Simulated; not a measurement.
# K4F10Sb2, PBE: a self-consistent calculation at fixed positions

Program: an electronic-structure code (development build), plane waves with its own PAW datasets. The cell is disordered. It was generated, and needn't be a real material.

## Input

Lengths are in Å, energies in eV and positions fractional. Keys for the starting density, mixing and convergence are left out.

```yaml
crystal:
  lattice:
    - [6.95333, 0.647585, 0.184192]
    - [-1.307531, 5.637766, 0.185901]
    - [1.182441, 0.27377, 7.258244]
  atoms:
    - { symbol: K, position: [0.228505, 0.49332, 0.651681] }
    - { symbol: K, position: [0.575567, 0.898, 0.308502] }
    - { symbol: F, position: [0.009212, 0.532605, 0.130633] }
    - { symbol: F, position: [0.765605, 0.24781, 0.475354] }
    - { symbol: F, position: [0.819785, 0.303506, 0.226806] }
    - { symbol: F, position: [0.243042, 0.838301, 0.12648] }
    - { symbol: F, position: [0.606427, 0.460102, 0.465749] }
    - { symbol: F, position: [0.810954, 0.941009, 0.559711] }
    - { symbol: F, position: [0.066734, 0.280855, 0.015291] }
    - { symbol: F, position: [0.869743, 0.545033, 0.579219] }
    - { symbol: F, position: [0.029614, 0.333118, 0.325743] }
    - { symbol: F, position: [0.108257, 0.781822, 0.94488] }
    - { symbol: K, position: [0.471134, 0.012449, 0.798183] }
    - { symbol: K, position: [0.709149, 0.525358, 0.94408] }
    - { symbol: Sb, position: [0.139746, 0.017116, 0.44767] }
    - { symbol: Sb, position: [0.934161, 0.035862, 0.819352] }
kpoints:
  mp_grid: { grid: [3, 3, 3], shift: [0.0, 0.0, 0.5] }
magnetization:
  spin_polarized: false
scf:
  occupations: { method: fermi_dirac }
  lower_state_search: "off"
hamiltonian:
  pseudopotentials: { kind: paw }
  xc: pbe
basis:
  ecutwfc: 420
```

## Result

- Free energy: -27186.3873 eV per cell, -1699.1492 eV per atom (its zero depends on the PAW datasets)
- Energy extrapolated to zero smearing: -27186.2380 eV per cell
- Valence electrons: 136
- k-points at the start of the run: 14
- Spin: not polarised

Electrons near each atom are the smooth valence density's integral over a sphere (radii in Å: K 1.40, F 0.96, Sb 1.40). The spheres may overlap, only waves up to 11 Å⁻¹ are summed, and the values aren't ionic charges.

| Atom | Electrons |
|---|---|
| K 1 | 7.88 |
| K 2 | 7.85 |
| F 3 | 6.57 |
| F 4 | 6.57 |
| F 5 | 6.62 |
| F 6 | 6.62 |
| F 7 | 6.59 |
| F 8 | 6.67 |
| F 9 | 6.64 |
| F 10 | 6.59 |
| F 11 | 6.59 |
| F 12 | 6.63 |
| K 13 | 7.85 |
| K 14 | 7.85 |
| Sb 15 | 12.83 |
| Sb 16 | 12.99 |

Long-wave Fourier components of the smooth valence density, as the integral over the cell of the density times exp(-iG·r), in electrons:

| h k l | d, Å | Re | Im |
|---|---|---|---|
| 0 0 1 | 7.213 | -9.94 | -0.64 |
| 1 0 0 | 6.790 | 35.6 | 9.89 |
| 0 1 0 | 5.729 | 8.18 | -8.38 |
| 1 0 1 | 5.511 | 4.80 | -11.1 |
| 1 -1 0 | 4.722 | -12.3 | 0.82 |
| 0 1 1 | 4.620 | -8.54 | 17.9 |
| 1 0 -1 | 4.522 | 8.03 | -9.68 |
| 0 1 -1 | 4.364 | 2.80 | 1.44 |
| 1 -1 1 | 4.120 | -9.49 | 16.3 |
| 1 1 0 | 4.100 | 11.1 | -20.3 |
| 1 1 1 | 3.838 | -23.2 | 2.74 |
| 1 -1 -1 | 3.801 | -10.3 | -18.8 |
| 0 0 2 | 3.607 | 14.2 | 8.25 |
| 1 0 2 | 3.479 | 2.51 | -2.30 |

This state isn't known to be the ground state.
